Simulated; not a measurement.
# O2Bi2F2Ca2, PBE: a self-consistent calculation at fixed positions

Program: an electronic-structure code (development build), plane waves with its own PAW datasets. The cell is disordered. It was generated, and needn't be a real material.

## Input

Lengths are in Å, energies in eV and positions fractional. Keys for the starting density, mixing and convergence are left out.

```yaml
crystal:
  lattice:
    - [5.769568, 0.957091, 0.225874]
    - [0.277394, 6.315523, -1.145213]
    - [0.041009, -0.816273, 6.251225]
  atoms:
    - { symbol: O, position: [0.745953, 0.920296, 0.271787] }
    - { symbol: O, position: [0.497241, 0.709811, 0.129765] }
    - { symbol: Bi, position: [0.92552, 0.239082, 0.117623] }
    - { symbol: Bi, position: [0.091439, 0.674847, 0.918342] }
    - { symbol: F, position: [0.634423, 0.405767, 0.866328] }
    - { symbol: F, position: [0.557014, 0.116104, 0.888585] }
    - { symbol: Ca, position: [0.617939, 0.66668, 0.5747] }
    - { symbol: Ca, position: [0.122593, 0.109813, 0.570366] }
kpoints:
  mp_grid: { grid: [3, 3, 3], shift: [0.0, 0.0, 0.0] }
magnetization:
  spin_polarized: false
scf:
  occupations: { method: fermi_dirac }
  lower_state_search: "off"
hamiltonian:
  pseudopotentials: { kind: paw }
  xc: pbe
basis:
  ecutwfc: 420
```

## Result

- Free energy: -31172.0415 eV per cell, -3896.5052 eV per atom (its zero depends on the PAW datasets)
- Energy extrapolated to zero smearing: -31171.9487 eV per cell
- Valence electrons: 76
- k-points at the start of the run: 14
- Spin: not polarised

Electrons near each atom are the smooth valence density's integral over a sphere (radii in Å: O 0.95, Bi 1.40, F 0.96, Ca 1.40). The spheres may overlap, only waves up to 11 Å⁻¹ are summed, and the values aren't ionic charges.

| Atom | Electrons |
|---|---|
| O 1 | 5.28 |
| O 2 | 5.24 |
| Bi 3 | 12.60 |
| Bi 4 | 12.61 |
| F 5 | 6.57 |
| F 6 | 6.58 |
| Ca 7 | 8.21 |
| Ca 8 | 8.23 |

Long-wave Fourier components of the smooth valence density, as its integral over the cell times exp(-iG·r), in electrons:

| h k l | d, Å | Re | Im |
|---|---|---|---|
| 0 0 1 | 5.983 | 18.2 | 4.38 |
| 0 1 0 | 5.979 | 0.49 | 0.56 |
| 1 0 0 | 5.716 | 4.49 | 11.6 |
| 0 1 -1 | 5.109 | -5.66 | 3.47 |
| 1 1 0 | 4.659 | 7.89 | -9.24 |
| 1 0 1 | 4.330 | 9.95 | -2.55 |
| 1 1 -1 | 4.028 | 14.8 | 12.6 |
| 1 0 -1 | 3.961 | -2.64 | 7.49 |
| 1 -1 0 | 3.751 | -1.04 | 6.63 |
| 0 1 1 | 3.689 | -6.29 | -9.37 |
| 1 -1 1 | 3.622 | -2.86 | -4.14 |
| 1 1 1 | 3.402 | 1.81 | 13.0 |
| 0 1 -2 | 3.093 | -0.79 | 3.95 |
| 0 2 -1 | 3.091 | -18.5 | -4.51 |

This state isn't known to be the ground state.
